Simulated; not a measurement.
# I3F6Tl, PBE: a self-consistent calculation at fixed positions

Program: an electronic-structure code (development build), plane waves with its own PAW datasets. The cell is a slab in vacuum. It was generated, and needn't be a real material.

## Input

Lengths are in Å, energies in eV and positions fractional. Keys for the starting density, mixing and convergence are left out.

```yaml
crystal:
  lattice:
    - [6.777061, 0.0, 0.0]
    - [-0.07349, 6.678973, 0.0]
    - [0.0, 0.0, 18.27023622]
  atoms:
    - { symbol: I, position: [0.567036, 0.581504, 0.4090144] }
    - { symbol: F, position: [0.863142, 0.302492, 0.41156135] }
    - { symbol: F, position: [0.27958, 0.873073, 0.4100265] }
    - { symbol: I, position: [0.56168, 0.088693, 0.53962984] }
    - { symbol: I, position: [0.058562, 0.591104, 0.5381325] }
    - { symbol: F, position: [0.205969, 0.220117, 0.47971492] }
    - { symbol: F, position: [0.709956, 0.736552, 0.58178216] }
    - { symbol: F, position: [0.414087, 0.456411, 0.5909856] }
    - { symbol: F, position: [0.926796, 0.931917, 0.48641463] }
    - { symbol: Tl, position: [0.06253, 0.070974, 0.40993597] }
kpoints:
  mp_grid: { grid: [3, 3, 1], shift: [0.5, 0.0, 0.0] }
magnetization:
  spin_polarized: false
scf:
  occupations: { method: fermi_dirac }
hamiltonian:
  pseudopotentials: { kind: paw }
  xc: pbe
basis:
  ecutwfc: 420
efield:
  axis: 3
  dipole_correction: true
```

## Result

- Free energy: -38820.5058 eV per cell, -3882.0506 eV per atom (its zero depends on the PAW datasets)
- Energy extrapolated to zero smearing: -38820.3161 eV per cell
- Valence electrons: 106
- k-points at the start of the run: 5
- Spin: not polarised

Electrons near each atom are the smooth valence density's integral over a sphere (radii in Å: I 1.40, F 0.96, Tl 1.40). The spheres may overlap, only waves up to 11 Å⁻¹ are summed, and the values aren't ionic charges.

| Atom | Electrons |
|---|---|
| I 1 | 14.81 |
| F 2 | 6.62 |
| F 3 | 6.65 |
| I 4 | 14.65 |
| I 5 | 14.64 |
| F 6 | 6.74 |
| F 7 | 6.46 |
| F 8 | 6.45 |
| F 9 | 6.72 |
| Tl 10 | 11.89 |

Long-wave Fourier components of the smooth valence density, as its integral over the cell times exp(-iG·r), in electrons:

| h k l | d, Å | Re | Im |
|---|---|---|---|
| 0 0 1 | 18.270 | -94.7 | -9.34 |
| 0 0 2 | 9.135 | 65.2 | 13.4 |
| 1 0 0 | 6.777 | -0.02 | 0.29 |
| 0 1 0 | 6.679 | -0.33 | 2.35 |
| 1 0 1 | 6.354 | -3.07 | -4.35 |
| 1 0 -1 | 6.354 | 0.47 | 4.49 |
| 0 1 1 | 6.273 | -3.13 | -5.41 |
| 0 1 -1 | 6.273 | 1.30 | 2.31 |
| 0 0 3 | 6.090 | -28.4 | -9.93 |
| 1 0 2 | 5.443 | 7.98 | 6.66 |
| 1 0 -2 | 5.443 | 1.34 | -8.71 |
| 0 1 2 | 5.392 | 8.16 | 6.12 |
| 0 1 -2 | 5.392 | -0.06 | -7.14 |
| 1 -1 0 | 4.783 | 10.7 | -0.86 |

This state isn't known to be the ground state.
